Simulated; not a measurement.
# Fe2Se2, a composed functional: a self-consistent calculation at fixed positions

Program: an electronic-structure code (development build), plane waves with its own PAW datasets. The cell is disordered. It was generated, and needn't be a real material.

## Input

Lengths are in Å, energies in eV and positions fractional. Keys for the starting density, mixing and convergence are left out.

```yaml
crystal:
  lattice:
    - [4.227061, -0.359178, -0.058795]
    - [-0.008765, 3.898104, 0.319298]
    - [0.291249, -0.657865, 4.483169]
  atoms:
    - { symbol: Fe, position: [0.618625, 0.807561, 0.837528] }
    - { symbol: Fe, position: [0.647446, 0.277917, 0.402291] }
    - { symbol: Se, position: [0.078782, 0.410805, 0.954067] }
    - { symbol: Se, position: [0.128786, 0.830791, 0.452307] }
kpoints:
  mp_grid: { grid: [4, 5, 4], shift: [0.0, 0.0, 0.0] }
magnetization:
  spin_polarized: false
scf:
  occupations: { method: gaussian, width: 0.2573 }
  lower_state_search: "off"
hamiltonian:
  pseudopotentials: { kind: paw }
  xc:
    exchange: { pbe: { weight: 1.0, kappa: 0.678, mu: 0.2532 } }
    correlation: pbe
basis:
  ecutwfc: 420
```

## Result

- Free energy: -19943.3930 eV per cell, -4985.8482 eV per atom (its zero depends on the PAW datasets)
- Energy extrapolated to zero smearing: -19943.2055 eV per cell
- Valence electrons: 64
- k-points at the start of the run: 42
- Spin: not polarised

Electrons near each atom are the smooth valence density's integral over a sphere (radii in Å: Fe 1.40, Se 1.40). The spheres may overlap, only waves up to 11 Å⁻¹ are summed, and the values aren't ionic charges.

| Atom | Electrons |
|---|---|
| Fe 1 | 15.21 |
| Fe 2 | 15.17 |
| Se 3 | 14.84 |
| Se 4 | 14.85 |

Long-wave Fourier components of the smooth valence density, as the integral over the cell of the density times exp(-iG·r), in electrons:

| h k l | d, Å | Re | Im |
|---|---|---|---|
| 0 0 1 | 4.524 | -3.97 | 3.64 |
| 1 0 0 | 4.219 | 2.46 | 4.24 |
| 0 1 0 | 3.889 | -2.16 | 3.60 |
| 1 0 1 | 3.178 | 1.07 | -3.71 |
| 0 1 -1 | 3.039 | 1.06 | -0.19 |
| 1 0 -1 | 3.001 | 5.47 | 1.85 |
| 1 -1 0 | 2.988 | -12.0 | 1.32 |
| 0 1 1 | 2.867 | -20.7 | 0.60 |
| 1 1 0 | 2.747 | -0.34 | 1.93 |
| 1 -1 1 | 2.598 | -11.7 | 35.2 |
| 1 -1 -1 | 2.400 | 22.5 | 20.1 |
| 1 1 -1 | 2.353 | -35.6 | 8.92 |
| 1 1 1 | 2.344 | -21.4 | -26.0 |
| 0 0 2 | 2.262 | 13.4 | 26.9 |

This state isn't known to be the ground state. Spin polarisation was switched off, and a magnetic state may lie much lower.
